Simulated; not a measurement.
# Nd4Pt4Ba2Ge2F2, r2SCAN: a self-consistent calculation at fixed positions

Program: an electronic-structure code (development build), plane waves with its own PAW datasets. The cell is a stack of two films. It was generated, and needn't be a real material.

## Input

Lengths are in Å, energies in eV and positions fractional. Keys for the starting density, mixing and convergence are left out.

```yaml
crystal:
  lattice:
    - [4.069865, 0.010712, 0.040833]
    - [0.011635, 4.36589, -0.002942]
    - [0.18772, -0.012451, 18.868444]
  atoms:
    - { symbol: Nd, position: [0.995857, 0.815856, 0.073591] }
    - { symbol: Nd, position: [0.502297, 0.817169, 0.358912] }
    - { symbol: Nd, position: [0.980687, 0.321433, 0.223192] }
    - { symbol: Nd, position: [0.488871, 0.326874, 0.506501] }
    - { symbol: Pt, position: [0.486585, 0.813851, 0.190082] }
    - { symbol: Pt, position: [0.995272, 0.812648, 0.480155] }
    - { symbol: Pt, position: [0.481121, 0.315724, 0.098385] }
    - { symbol: Pt, position: [0.993506, 0.328747, 0.382838] }
    - { symbol: Ba, position: [0.434623, 0.330843, 0.782516] }
    - { symbol: Ba, position: [0.933057, 0.824953, 0.625113] }
    - { symbol: Ge, position: [0.422148, 0.33034, 0.953703] }
    - { symbol: Ge, position: [0.963281, 0.855974, 0.836221] }
    - { symbol: F, position: [0.949304, 0.354166, 0.701771] }
    - { symbol: F, position: [0.446435, 0.83287, 0.709357] }
kpoints:
  mp_grid: { grid: [5, 4, 1], shift: [0.5, 0.0, 0.5] }
magnetization:
  spin_polarized: false
scf:
  occupations: { method: fermi_dirac }
  lower_state_search: standard
hamiltonian:
  pseudopotentials: { kind: paw }
  xc: r2scan
basis:
  ecutwfc: 500
```

## Result

- Free energy: -101682.8242 eV per cell, -7263.0589 eV per atom (its zero depends on the PAW datasets)
- Energy extrapolated to zero smearing: -101682.0266 eV per cell
- Valence electrons: 190
- k-points at the start of the run: 11
- Spin: not polarised

Electrons near each atom are the smooth valence density's integral over a sphere (radii in Å: Nd 1.40, Pt 1.40, Ba 1.40, Ge 1.40, F 0.96). The spheres may overlap, only waves up to 11 Å⁻¹ are summed, and the values aren't ionic charges.

| Atom | Electrons |
|---|---|
| Nd 1 | 11.52 |
| Nd 2 | 11.54 |
| Nd 3 | 11.54 |
| Nd 4 | 11.63 |
| Pt 5 | 17.09 |
| Pt 6 | 17.18 |
| Pt 7 | 17.06 |
| Pt 8 | 17.09 |
| Ba 9 | 7.49 |
| Ba 10 | 7.51 |
| Ge 11 | 12.52 |
| Ge 12 | 12.65 |
| F 13 | 6.75 |
| F 14 | 6.75 |

Long-wave Fourier components of the smooth valence density, as its integral over the cell times exp(-iG·r), in electrons:

| h k l | d, Å | Re | Im |
|---|---|---|---|
| 0 0 1 | 18.866 | -5.85 | -25.0 |
| 0 0 2 | 9.433 | 2.35 | -2.76 |
| 0 0 3 | 6.288 | -22.8 | -31.8 |
| 0 0 4 | 4.716 | -4.55 | 14.6 |
| 0 1 0 | 4.366 | -1.64 | 0.61 |
| 0 1 -1 | 4.255 | 1.68 | -13.9 |
| 0 1 1 | 4.252 | -5.88 | -5.70 |
| 1 0 0 | 4.069 | 1.13 | -3.73 |
| 1 0 1 | 3.994 | -24.5 | 1.34 |
| 0 1 -2 | 3.964 | -10.1 | -6.94 |
| 1 0 -1 | 3.962 | -23.8 | -15.9 |
| 0 1 2 | 3.960 | -0.37 | -8.85 |
| 0 0 5 | 3.773 | -4.17 | 2.55 |
| 1 0 2 | 3.764 | 2.11 | 13.5 |

This state isn't known to be the ground state.
